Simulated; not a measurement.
# SeCa, PBE with spin-orbit coupling: a self-consistent calculation at fixed positions

Program: an electronic-structure code (development build), plane waves with its own PAW datasets. The cell is a known structure type with other elements put in, at an estimated volume, with no exact symmetry. It was generated, and needn't be a real material.

## Input

Lengths are in Å, energies in eV and positions fractional. Keys for the starting density, mixing and convergence are left out.

```yaml
crystal:
  lattice:
    - [-0.04949384, 2.8796787, 3.00303907]
    - [2.76187566, 0.00078279, 2.95276244]
    - [2.86646714, 2.93399455, -0.10380869]
  atoms:
    - { symbol: Se, position: [0.019431, 0.950172, 0.006039] }
    - { symbol: Ca, position: [0.504733, 0.459521, 0.532873] }
kpoints:
  mp_grid: { grid: [5, 5, 5], shift: [0.0, 0.0, 0.0] }
magnetization:
  noncollinear: true
  spin_orbit: true
scf:
  occupations: { method: fermi_dirac }
hamiltonian:
  pseudopotentials: { kind: paw_fr }
  xc: pbe
basis:
  ecutwfc: 420
```

## Result

- Free energy: -7290.0893 eV per cell, -3645.0447 eV per atom (its zero depends on the PAW datasets)
- Energy extrapolated to zero smearing: -7290.0893 eV per cell
- Valence electrons: 26
- k-points at the start of the run: 63
- Spin: spinor wavefunctions, with every site's spin moment under 0.01 μB

Electrons near each atom are the smooth valence density's integral over a sphere (radii in Å: Se 1.40, Ca 1.40). The spheres may overlap, only waves up to 11 Å⁻¹ are summed, and the values aren't ionic charges.

| Atom | Electrons |
|---|---|
| Se 1 | 15.16 |
| Ca 2 | 8.48 |

Long-wave Fourier components of the smooth valence density, as its integral over the cell times exp(-iG·r), in electrons:

| h k l | d, Å | Re | Im |
|---|---|---|---|
| 0 0 1 | 3.474 | 5.85 | 0.84 |
| 1 0 0 | 3.389 | 5.57 | -1.26 |
| 1 1 1 | 3.317 | 5.46 | 1.68 |
| 0 1 0 | 3.312 | 5.22 | 2.07 |
| 1 1 0 | 3.026 | 16.4 | 3.36 |
| 1 0 1 | 2.906 | 15.9 | -2.98 |
| 0 1 1 | 2.836 | 15.5 | 3.13 |
| 1 0 -1 | 2.125 | 12.0 | -0.01 |
| 0 1 -1 | 2.114 | 11.2 | 4.54 |
| 2 1 1 | 2.078 | 11.8 | 0.21 |
| 1 1 2 | 2.049 | 11.5 | 0.22 |
| 1 2 1 | 2.017 | 10.5 | 4.49 |
| 1 -1 0 | 2.011 | 10.5 | -4.29 |
| 1 1 -1 | 1.847 | 4.03 | 0.28 |

This state isn't known to be the ground state.
